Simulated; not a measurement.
# Ga2Tl2Se4, PBE: a self-consistent calculation at fixed positions

Program: an electronic-structure code (development build), plane waves with its own PAW datasets. The cell is a known structure type with other elements put in, then strained and with its atoms displaced. It was generated, and needn't be a real material.

## Input

Lengths are in Å, energies in eV and positions fractional. Keys for the starting density, mixing and convergence are left out.

```yaml
crystal:
  lattice:
    - [0.006837, 6.221761, -0.048625]
    - [6.18429, 0.006837, -0.006534]
    - [3.101823, 3.160888, -5.939888]
  atoms:
    - { symbol: Ga, position: [0.517561, 0.493635, 0.000462] }
    - { symbol: Ga, position: [0.222174, 0.75372, 0.517347] }
    - { symbol: Tl, position: [0.999341, 0.996147, 0.01055] }
    - { symbol: Tl, position: [0.757624, 0.244069, 0.495311] }
    - { symbol: Se, position: [0.391064, 0.387748, 0.728753] }
    - { symbol: Se, position: [0.612193, 0.09209, 0.265482] }
    - { symbol: Se, position: [0.914288, 0.880588, 0.725049] }
    - { symbol: Se, position: [0.110094, 0.657521, 0.273543] }
kpoints:
  mp_grid: { grid: [4, 4, 3], shift: [0.5, 0.5, 0.0] }
magnetization:
  spin_polarized: false
scf:
  occupations: { method: fermi_dirac }
  lower_state_search: "off"
hamiltonian:
  pseudopotentials: { kind: paw }
  xc: pbe
basis:
  ecutwfc: 420
```

## Result

- Free energy: -52330.9051 eV per cell, -6541.3631 eV per atom (its zero depends on the PAW datasets)
- Energy extrapolated to zero smearing: -52330.8365 eV per cell
- Valence electrons: 116
- k-points at the start of the run: 24
- Spin: not polarised

Electrons near each atom are the smooth valence density's integral over a sphere (radii in Å: Ga 1.40, Tl 1.40, Se 1.40). The spheres may overlap, only waves up to 11 Å⁻¹ are summed, and the values aren't ionic charges.

| Atom | Electrons |
|---|---|
| Ga 1 | 11.72 |
| Ga 2 | 12.08 |
| Tl 3 | 11.42 |
| Tl 4 | 11.42 |
| Se 5 | 15.01 |
| Se 6 | 15.07 |
| Se 7 | 15.14 |
| Se 8 | 15.08 |

Long-wave Fourier components of the smooth valence density, as its integral over the cell times exp(-iG·r), in electrons:

| h k l | d, Å | Re | Im |
|---|---|---|---|
| 0 0 1 | 5.912 | -7.62 | 0.10 |
| 1 0 1 | 5.542 | -0.90 | 3.02 |
| 0 1 1 | 5.485 | 0.26 | -7.49 |
| 0 1 0 | 5.475 | 3.34 | 5.24 |
| 1 0 0 | 5.470 | 2.88 | -1.01 |
| 1 1 1 | 4.391 | -0.50 | -0.39 |
| 1 -1 0 | 4.381 | 0.60 | -8.29 |
| 1 1 2 | 3.546 | 33.4 | -48.9 |
| 1 -1 1 | 3.536 | 35.7 | 45.7 |
| 1 -1 -1 | 3.504 | 33.5 | -44.7 |
| 1 1 0 | 3.504 | 38.7 | 47.4 |
| 1 0 2 | 3.353 | -2.50 | -0.29 |
| 0 1 2 | 3.327 | -3.10 | -3.16 |
| 0 1 -1 | 3.321 | -4.28 | 1.16 |

This state isn't known to be the ground state.
